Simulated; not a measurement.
# Pt3S4Cs2, HSE06: a self-consistent calculation at fixed positions

Program: an electronic-structure code (development build), plane waves with its own PAW datasets. The cell is strained, with displaced atoms. It was generated, and needn't be a real material.

## Input

Lengths are in Å, energies in eV and positions fractional. Keys for the starting density, mixing and convergence are left out.

```yaml
crystal:
  lattice:
    - [-5.478235, 0.112378, 3.1966]
    - [5.522943, -0.185699, 3.272583]
    - [-0.164287, 6.820782, 3.156566]
  atoms:
    - { symbol: Pt, position: [0.034863, 0.014922, 0.961188] }
    - { symbol: S, position: [0.706133, 0.020951, 0.263543] }
    - { symbol: S, position: [0.279596, 0.000118, 0.704003] }
    - { symbol: S, position: [0.961086, 0.262607, 0.773079] }
    - { symbol: S, position: [0.008908, 0.708288, 0.21695] }
    - { symbol: Pt, position: [0.912275, 0.477373, 0.014838] }
    - { symbol: Pt, position: [0.377403, 0.873423, 0.028935] }
    - { symbol: Cs, position: [0.595372, 0.645362, 0.684695] }
    - { symbol: Cs, position: [0.31933, 0.32386, 0.309675] }
kpoints:
  mp_grid: { grid: [2, 2, 2], shift: [0, 0, 0] }
magnetization:
  spin_polarized: false
scf:
  occupations: { method: fermi_dirac }
hamiltonian:
  pseudopotentials: { kind: paw }
  xc: hse06
basis:
  ecutwfc: 420
```

## Result

The hybrid ran on the mesh above. Its free energy and density were then corrected to a 4×4×3 mesh, by adding the change that a PBE run showed between the two meshes.

- Free energy: -52539.3684 eV per cell, -5837.7076 eV per atom (its zero depends on the PAW datasets)
- Valence electrons: 96
- k-points at the start of the run: 8
- Spin: not polarised

Electrons near each atom are the smooth valence density's integral over a sphere (radii in Å: Pt 1.40, S 1.32, Cs 1.40). The spheres may overlap, only waves up to 11 Å⁻¹ are summed, and the values aren't ionic charges.

| Atom | Electrons |
|---|---|
| Pt 1 | 17.24 |
| S 2 | 5.08 |
| S 3 | 5.34 |
| S 4 | 5.40 |
| S 5 | 5.99 |
| Pt 6 | 16.89 |
| Pt 7 | 17.12 |
| Cs 8 | 6.71 |
| Cs 9 | 6.71 |

Long-wave Fourier components of the smooth valence density, as the integral over the cell of the density times exp(-iG·r), in electrons:

| h k l | d, Å | Re | Im |
|---|---|---|---|
| 0 0 1 | 6.849 | 42.3 | -0.66 |
| 1 -1 0 | 5.494 | -7.82 | -5.77 |
| 0 1 0 | 5.275 | 11.9 | 5.76 |
| 1 0 1 | 5.153 | 20.0 | -1.44 |
| 1 0 0 | 5.123 | 16.1 | -7.12 |
| 0 1 1 | 5.105 | 11.4 | 10.3 |
| 1 -1 1 | 4.403 | -18.3 | 0.65 |
| 1 -1 -1 | 4.177 | -15.1 | -14.3 |
| 0 1 -1 | 3.624 | 7.05 | 3.69 |
| 1 0 2 | 3.538 | 12.4 | 3.91 |
| 1 0 -1 | 3.510 | 17.0 | -5.91 |
| 0 1 2 | 3.462 | 15.0 | 11.1 |
| 0 0 2 | 3.424 | 16.8 | -2.81 |
| 1 1 1 | 3.234 | 17.4 | -14.5 |

This state isn't known to be the ground state.
